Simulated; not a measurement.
# Pt4As8, PBE: a self-consistent calculation at fixed positions

Program: an electronic-structure code (development build), plane waves with its own PAW datasets. The cell is strained, with displaced atoms. It was generated, and needn't be a real material.

## Input

Lengths are in Å, energies in eV and positions fractional. Keys for the starting density, mixing and convergence are left out.

```yaml
crystal:
  lattice:
    - [5.952666, 0.011583, 0.020515]
    - [0.011583, 5.961967, 0.016989]
    - [0.020515, 0.016989, 5.929984]
  atoms:
    - { symbol: Pt, position: [0.005983, 0.997527, 0.017136] }
    - { symbol: Pt, position: [0.52477, 0.026117, 0.515454] }
    - { symbol: Pt, position: [0.497421, 0.475305, 0.99367] }
    - { symbol: Pt, position: [0.985113, 0.489299, 0.51312] }
    - { symbol: As, position: [0.396052, 0.372928, 0.355416] }
    - { symbol: As, position: [0.118865, 0.590747, 0.881983] }
    - { symbol: As, position: [0.844193, 0.139736, 0.656033] }
    - { symbol: As, position: [0.577612, 0.852733, 0.133768] }
    - { symbol: As, position: [0.641998, 0.591597, 0.589974] }
    - { symbol: As, position: [0.892755, 0.361564, 0.103083] }
    - { symbol: As, position: [0.132862, 0.915145, 0.379282] }
    - { symbol: As, position: [0.393843, 0.135013, 0.885059] }
kpoints:
  mp_grid: { grid: [3, 3, 3], shift: [0.0, 0.0, 0.0] }
magnetization:
  spin_polarized: false
scf:
  occupations: { method: tetrahedron }
  lower_state_search: "off"
hamiltonian:
  pseudopotentials: { kind: paw }
  xc: pbe
basis:
  ecutwfc: 420
```

## Result

- Free energy: -88942.8060 eV per cell, -7411.9005 eV per atom (its zero depends on the PAW datasets)
- Valence electrons: 192
- k-points at the start of the run: 14
- Spin: not polarised

Electrons near each atom are the smooth valence density's integral over a sphere (radii in Å: Pt 1.40, As 1.40). The spheres may overlap, only waves up to 11 Å⁻¹ are summed, and the values aren't ionic charges.

| Atom | Electrons |
|---|---|
| Pt 1 | 17.28 |
| Pt 2 | 17.47 |
| Pt 3 | 17.54 |
| Pt 4 | 17.39 |
| As 5 | 14.47 |
| As 6 | 14.38 |
| As 7 | 14.61 |
| As 8 | 14.18 |
| As 9 | 14.52 |
| As 10 | 14.42 |
| As 11 | 14.18 |
| As 12 | 14.57 |

Long-wave Fourier components of the smooth valence density, as its integral over the cell times exp(-iG·r), in electrons:

| h k l | d, Å | Re | Im |
|---|---|---|---|
| 0 1 0 | 5.962 | -3.40 | -13.8 |
| 1 0 0 | 5.952 | -4.41 | 3.77 |
| 0 0 1 | 5.930 | 2.77 | 0.12 |
| 1 1 0 | 4.221 | 0.74 | -1.45 |
| 0 1 1 | 4.216 | 4.46 | -4.78 |
| 1 0 1 | 4.216 | -4.06 | -5.27 |
| 1 -1 0 | 4.204 | -3.94 | -4.51 |
| 0 1 -1 | 4.192 | -5.79 | 2.48 |
| 1 0 -1 | 4.187 | 8.56 | -11.6 |
| 1 1 1 | 3.453 | 7.74 | -1.29 |
| 1 -1 1 | 3.431 | 14.7 | -3.93 |
| 1 -1 -1 | 3.428 | 15.1 | 15.9 |
| 1 1 -1 | 3.424 | 22.5 | 4.57 |
| 0 2 0 | 2.981 | 47.3 | 1.82 |

This state isn't known to be the ground state.
